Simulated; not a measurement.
# C2H6, r2SCAN: a self-consistent calculation at fixed positions

Program: an electronic-structure code (development build), plane waves with its own PAW datasets. The system is an isolated atom, molecule or cluster in a periodic box.

## Input

Lengths are in Å, energies in eV and positions fractional. Keys for the starting density, mixing and convergence are left out.

```yaml
crystal:
  lattice:
    - [14.167932, 0.0, 0.0]
    - [0.0, 14.407954, 0.0]
    - [0.0, 0.0, 14.25207]
  atoms:
    - { symbol: C, position: [0.540098815, 0.544820491, 0.533158275] }
    - { symbol: C, position: [0.486407334, 0.469742281, 0.48118582] }
    - { symbol: H, position: [0.48883488, 0.595905729, 0.557772685] }
    - { symbol: H, position: [0.589059877, 0.575627665, 0.485847329] }
    - { symbol: H, position: [0.575816676, 0.515333882, 0.591485909] }
    - { symbol: H, position: [0.505776709, 0.465896352, 0.408514091] }
    - { symbol: H, position: [0.498496228, 0.404094271, 0.517720667] }
    - { symbol: H, position: [0.410940123, 0.484053867, 0.48712823] }
kpoints:
  mp_grid: { grid: [1, 1, 1], shift: [0.0, 0.0, 0.0] }
magnetization:
  spin_polarized: false
scf:
  occupations: { method: fermi_dirac }
  lower_state_search: "off"
hamiltonian:
  pseudopotentials: { kind: paw }
  xc: r2scan
basis:
  ecutwfc: 500
```

## Result

- Free energy: -600.4384 eV per cell, -75.0548 eV per atom (its zero depends on the PAW datasets)
- Energy extrapolated to zero smearing: -600.4384 eV per cell
- Valence electrons: 14
- k-points at the start of the run: 1
- Spin: not polarised

Electrons near each atom are the smooth valence density's integral over a sphere (radii in Å: C 1.06, H 0.66). The spheres may overlap, only waves up to 11 Å⁻¹ are summed, and the values aren't ionic charges.

| Atom | Electrons |
|---|---|
| C 1 | 4.72 |
| C 2 | 4.67 |
| H 3 | 0.88 |
| H 4 | 0.92 |
| H 5 | 0.92 |
| H 6 | 0.90 |
| H 7 | 0.88 |
| H 8 | 0.88 |

Long-wave Fourier components of the smooth valence density, as its integral over the cell times exp(-iG·r), in electrons:

| h k l | d, Å | Re | Im |
|---|---|---|---|
| 0 1 0 | 14.408 | -13.0 | 0.58 |
| 0 0 1 | 14.252 | -13.2 | 0.64 |
| 1 0 0 | 14.168 | -13.2 | 1.05 |
| 0 1 1 | 10.132 | 11.7 | -1.08 |
| 0 1 -1 | 10.132 | 12.8 | 0.01 |
| 1 1 0 | 10.102 | 11.6 | -1.43 |
| 1 -1 0 | 10.102 | 12.8 | -0.47 |
| 1 0 1 | 10.048 | 12.0 | -1.50 |
| 1 0 -1 | 10.048 | 12.8 | -0.37 |
| 1 1 1 | 8.242 | -9.91 | 1.71 |
| 1 1 -1 | 8.242 | -11.9 | 0.85 |
| 1 -1 1 | 8.242 | -12.2 | 0.93 |
| 1 -1 -1 | 8.242 | -12.0 | -0.11 |
| 0 2 0 | 7.204 | 10.3 | -0.95 |

This state isn't known to be the ground state.
